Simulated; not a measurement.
# Sr2Au2Cl6, r2SCAN: a self-consistent calculation at fixed positions

Program: an electronic-structure code (development build), plane waves with its own PAW datasets. The cell is a known structure type with other elements put in, at an estimated volume. It was generated, and needn't be a real material.

## Input

Lengths are in Å, energies in eV and positions fractional. Keys for the starting density, mixing and convergence are left out.

```yaml
crystal:
  lattice:
    - [0.0, 5.095896, 5.095896]
    - [5.095896, 0.0, 5.095896]
    - [5.095896, 5.095896, 0.0]
  atoms:
    - { symbol: Sr, position: [0.25, 0.25, 0.25] }
    - { symbol: Sr, position: [0.75, 0.75, 0.75] }
    - { symbol: Au, position: [0.0, 0.0, 0.0] }
    - { symbol: Au, position: [0.5, 0.5, 0.5] }
    - { symbol: Cl, position: [0.76, 0.24, 0.24] }
    - { symbol: Cl, position: [0.24, 0.76, 0.76] }
    - { symbol: Cl, position: [0.24, 0.76, 0.24] }
    - { symbol: Cl, position: [0.76, 0.24, 0.76] }
    - { symbol: Cl, position: [0.24, 0.24, 0.76] }
    - { symbol: Cl, position: [0.76, 0.76, 0.24] }
kpoints:
  mp_grid: { grid: [3, 3, 3], shift: [0.0, 0.0, 0.0] }
magnetization:
  spin_polarized: false
scf:
  occupations: { method: fermi_dirac }
  lower_state_search: "off"
hamiltonian:
  pseudopotentials: { kind: paw }
  xc: r2scan
basis:
  ecutwfc: 500
```

## Result

- Free energy: -39950.8074 eV per cell, -3995.0807 eV per atom (its zero depends on the PAW datasets)
- Energy extrapolated to zero smearing: -39950.7881 eV per cell
- Valence electrons: 100
- k-points at the start of the run: 4
- Spin: not polarised

Electrons near each atom are the smooth valence density's integral over a sphere (radii in Å: Sr 1.40, Au 1.40, Cl 1.28). The spheres may overlap, only waves up to 11 Å⁻¹ are summed, and the values aren't ionic charges.

| Atom | Electrons |
|---|---|
| Sr 1 | 7.80 |
| Sr 2 | 7.80 |
| Au 3 | 18.12 |
| Au 4 | 17.81 |
| Cl 5 | 6.28 |
| Cl 6 | 6.28 |
| Cl 7 | 6.28 |
| Cl 8 | 6.28 |
| Cl 9 | 6.28 |
| Cl 10 | 6.28 |

Long-wave Fourier components of the smooth valence density, as its integral over the cell times exp(-iG·r), in electrons:

| h k l | d, Å | Re | Im |
|---|---|---|---|
| 0 0 1 | 5.884 | 2.16 | 0.00 |
| 0 1 0 | 5.884 | 2.16 | 0.00 |
| 1 0 0 | 5.884 | 2.16 | 0.00 |
| 1 1 1 | 5.884 | 2.16 | 0.00 |
| 0 1 1 | 5.096 | 29.3 | 0.00 |
| 1 0 1 | 5.096 | 29.3 | 0.00 |
| 1 1 0 | 5.096 | 29.3 | 0.00 |
| 0 1 -1 | 3.603 | 29.2 | 0.00 |
| 1 0 -1 | 3.603 | 29.2 | 0.00 |
| 1 1 2 | 3.603 | 29.2 | 0.00 |
| 1 2 1 | 3.603 | 29.2 | 0.00 |
| 1 -1 0 | 3.603 | 29.2 | 0.00 |
| 2 1 1 | 3.603 | 29.2 | 0.00 |
| 0 2 1 | 3.073 | -0.47 | 0.00 |

This state isn't known to be the ground state.
